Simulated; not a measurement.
# W4C4Cu2O4Ga2, a composed functional: a self-consistent calculation at fixed positions

Program: an electronic-structure code (development build), plane waves with its own PAW datasets. The cell is a stack of two films. It was generated, and needn't be a real material.

## Input

Lengths are in Å, energies in eV and positions fractional. Keys for the starting density, mixing and convergence are left out.

```yaml
crystal:
  lattice:
    - [2.917928, -0.014052, -0.009379]
    - [1.471131, -2.513436, -0.009894]
    - [-0.074789, 0.047926, 23.125168]
  atoms:
    - { symbol: W, position: [0.744545, 0.095804, 0.030612] }
    - { symbol: W, position: [0.756041, 0.064962, 0.139751] }
    - { symbol: W, position: [0.710749, 0.068852, 0.259172] }
    - { symbol: W, position: [0.763989, 0.020861, 0.372146] }
    - { symbol: C, position: [0.088638, 0.387945, 0.088024] }
    - { symbol: C, position: [0.087453, 0.417722, 0.202969] }
    - { symbol: C, position: [0.058442, 0.429052, 0.318402] }
    - { symbol: C, position: [0.081894, 0.381503, 0.433905] }
    - { symbol: Cu, position: [0.741469, 0.583842, 0.762674] }
    - { symbol: Cu, position: [0.083544, 0.904063, 0.513998] }
    - { symbol: O, position: [0.764026, 0.560561, 0.680092] }
    - { symbol: O, position: [0.067543, 0.942354, 0.941228] }
    - { symbol: O, position: [0.790644, 0.572897, 0.854237] }
    - { symbol: O, position: [0.114057, 0.88034, 0.598369] }
    - { symbol: Ga, position: [0.408076, 0.259222, 0.639363] }
    - { symbol: Ga, position: [0.405027, 0.250199, 0.892597] }
kpoints:
  mp_grid: { grid: [7, 7, 1], shift: [0.5, 0.0, 0.5] }
magnetization:
  spin_polarized: false
scf:
  occupations: { method: fermi_dirac }
  lower_state_search: "off"
hamiltonian:
  pseudopotentials: { kind: paw }
  xc: { exchange: { rpw86: 0.7, slater: 0.3 }, correlation: lyp }
basis:
  ecutwfc: 420
```

## Result

- Free energy: -65313.3336 eV per cell, -4082.0834 eV per atom (its zero depends on the PAW datasets)
- Energy extrapolated to zero smearing: -65313.2391 eV per cell
- Valence electrons: 160
- k-points at the start of the run: 25
- Spin: not polarised

Electrons near each atom are the smooth valence density's integral over a sphere (radii in Å: W 1.40, C 1.06, Cu 1.40, O 0.95, Ga 1.40). The spheres may overlap, only waves up to 11 Å⁻¹ are summed, and the values aren't ionic charges.

| Atom | Electrons |
|---|---|
| W 1 | 12.89 |
| W 2 | 13.37 |
| W 3 | 13.31 |
| W 4 | 13.24 |
| C 5 | 4.44 |
| C 6 | 4.25 |
| C 7 | 4.41 |
| C 8 | 3.68 |
| Cu 9 | 18.49 |
| Cu 10 | 18.43 |
| O 11 | 5.83 |
| O 12 | 5.76 |
| O 13 | 5.83 |
| O 14 | 5.83 |
| Ga 15 | 13.57 |
| Ga 16 | 13.37 |

Long-wave Fourier components of the smooth valence density, as its integral over the cell times exp(-iG·r), in electrons:

| h k l | d, Å | Re | Im |
|---|---|---|---|
| 0 0 1 | 23.125 | -2.47 | 6.08 |
| 0 0 2 | 11.562 | -3.73 | -3.94 |
| 0 0 3 | 7.708 | -1.93 | 2.56 |
| 0 0 4 | 5.781 | -2.09 | -4.63 |
| 0 0 5 | 4.625 | -11.4 | 3.63 |
| 0 0 6 | 3.854 | -2.02 | -5.00 |
| 0 0 7 | 3.304 | -21.8 | -8.80 |
| 0 0 8 | 2.891 | 41.3 | -33.0 |
| 0 0 9 | 2.569 | -1.30 | 8.01 |
| 1 1 0 | 2.532 | 2.36 | 17.5 |
| 1 1 -1 | 2.519 | -33.1 | 12.1 |
| 1 1 1 | 2.515 | 11.0 | -7.72 |
| 1 0 0 | 2.511 | 11.0 | 20.5 |
| 0 1 0 | 2.506 | 13.1 | -7.91 |

This state isn't known to be the ground state.
